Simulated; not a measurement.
# Cu2Ca2Sb2, LDA: a self-consistent calculation at fixed positions

Program: an electronic-structure code (development build), plane waves with its own PAW datasets. The cell is a known structure type with other elements put in, at an estimated volume. It was generated, and needn't be a real material.

## Input

Lengths are in Å, energies in eV and positions fractional. Keys for the starting density, mixing and convergence are left out.

```yaml
crystal:
  lattice:
    - [2.27789, 3.945418, 0.0]
    - [-2.27789, 3.945418, 0.0]
    - [0.0, 0.0, 7.704075]
  atoms:
    - { symbol: Cu, position: [0.3333, 0.3334, 0.25] }
    - { symbol: Cu, position: [0.6666, 0.6667, 0.75] }
    - { symbol: Ca, position: [0.0, 0.0, 0.0] }
    - { symbol: Ca, position: [0.0, 0.0, 0.5] }
    - { symbol: Sb, position: [0.3333, 0.3334, 0.75] }
    - { symbol: Sb, position: [0.6666, 0.6667, 0.25] }
kpoints:
  mp_grid: { grid: [5, 5, 3], shift: [0.0, 0.0, 0.5] }
magnetization:
  spin_polarized: false
scf:
  occupations: { method: fermi_dirac }
  lower_state_search: "off"
hamiltonian:
  pseudopotentials: { kind: paw }
  xc: lda
basis:
  ecutwfc: 420
```

## Result

- Free energy: -29332.2468 eV per cell, -4888.7078 eV per atom (its zero depends on the PAW datasets)
- Energy extrapolated to zero smearing: -29332.2332 eV per cell
- Valence electrons: 88
- k-points at the start of the run: 18
- Spin: not polarised

Electrons near each atom are the smooth valence density's integral over a sphere (radii in Å: Cu 1.40, Ca 1.40, Sb 1.40). The spheres may overlap, only waves up to 11 Å⁻¹ are summed, and the values aren't ionic charges.

| Atom | Electrons |
|---|---|
| Cu 1 | 18.46 |
| Cu 2 | 18.46 |
| Ca 3 | 8.47 |
| Ca 4 | 8.47 |
| Sb 5 | 13.32 |
| Sb 6 | 13.32 |

Long-wave Fourier components of the smooth valence density, as its integral over the cell times exp(-iG·r), in electrons:

| h k l | d, Å | Re | Im |
|---|---|---|---|
| 0 1 0 | 3.945 | -13.4 | 0.01 |
| 1 0 0 | 3.945 | -13.4 | -0.01 |
| 1 1 0 | 3.945 | -13.4 | 0.00 |
| 0 0 2 | 3.852 | -39.9 | 0.00 |
| 0 1 1 | 3.512 | -9.48 | 0.00 |
| 0 1 -1 | 3.512 | 9.48 | 0.00 |
| 1 0 1 | 3.512 | -9.48 | 0.00 |
| 1 0 -1 | 3.512 | 9.48 | 0.00 |
| 1 1 1 | 3.512 | 9.48 | 0.00 |
| 1 1 -1 | 3.512 | -9.48 | 0.00 |
| 0 1 2 | 2.756 | 32.6 | -0.01 |
| 0 1 -2 | 2.756 | 32.6 | -0.01 |
| 1 0 2 | 2.756 | 32.6 | 0.01 |
| 1 0 -2 | 2.756 | 32.6 | 0.01 |

This state isn't known to be the ground state.
